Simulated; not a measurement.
# Mg2Cl3, r2SCAN: a self-consistent calculation at fixed positions

Program: an electronic-structure code (development build), plane waves with its own PAW datasets. The cell is a known structure type with other elements put in, then strained and with its atoms displaced. It was generated, and needn't be a real material.

## Input

Lengths are in Å, energies in eV and positions fractional. Keys for the starting density, mixing and convergence are left out.

```yaml
crystal:
  lattice:
    - [3.069221, 2.935382, -0.017826]
    - [3.074728, -2.941041, -0.015713]
    - [-1.527003, 0.003611, -6.119631]
  atoms:
    - { symbol: Mg, position: [0.795821, 0.805856, 0.198297] }
    - { symbol: Mg, position: [0.194728, 0.189358, 0.81311] }
    - { symbol: Cl, position: [0.301631, 0.306604, 0.263556] }
    - { symbol: Cl, position: [0.705643, 0.71034, 0.735745] }
    - { symbol: Cl, position: [0.49878, 0.498259, 0.496561] }
kpoints:
  mp_grid: { grid: [4, 4, 3], shift: [0.0, 0.5, 0.5] }
magnetization:
  spin_polarized: false
scf:
  occupations: { method: cold, width: 0.0703 }
  lower_state_search: "off"
hamiltonian:
  pseudopotentials: { kind: paw }
  xc: r2scan
basis:
  ecutwfc: 500
```

## Result

- Free energy: -7094.8072 eV per cell, -1418.9614 eV per atom (its zero depends on the PAW datasets)
- Energy extrapolated to zero smearing: -7094.8061 eV per cell
- Valence electrons: 41
- k-points at the start of the run: 24
- Spin: not polarised

Electrons near each atom are the smooth valence density's integral over a sphere (radii in Å: Mg 1.40, Cl 1.28). The spheres may overlap, only waves up to 11 Å⁻¹ are summed, and the values aren't ionic charges.

| Atom | Electrons |
|---|---|
| Mg 1 | 8.74 |
| Mg 2 | 8.73 |
| Cl 3 | 7.06 |
| Cl 4 | 6.88 |
| Cl 5 | 7.86 |

Long-wave Fourier components of the smooth valence density, as its integral over the cell times exp(-iG·r), in electrons:

| h k l | d, Å | Re | Im |
|---|---|---|---|
| 0 0 1 | 6.128 | -0.68 | -0.34 |
| 0 1 0 | 4.191 | -1.94 | 0.21 |
| 1 0 0 | 4.184 | -2.64 | 0.20 |
| 0 1 -1 | 3.764 | 1.56 | -1.10 |
| 1 0 -1 | 3.757 | 1.10 | -1.05 |
| 0 1 1 | 3.218 | 11.2 | 0.17 |
| 1 0 1 | 3.217 | 11.2 | 0.15 |
| 0 0 2 | 3.064 | -14.1 | 0.90 |
| 1 1 0 | 2.985 | -13.2 | 0.03 |
| 1 1 -1 | 2.975 | -18.9 | -0.68 |
| 1 -1 0 | 2.938 | 24.1 | 0.41 |
| 0 1 -2 | 2.697 | -13.9 | -0.98 |
| 1 0 -2 | 2.694 | -13.6 | -1.09 |
| 1 -1 1 | 2.650 | 1.99 | -0.19 |

This state isn't known to be the ground state.
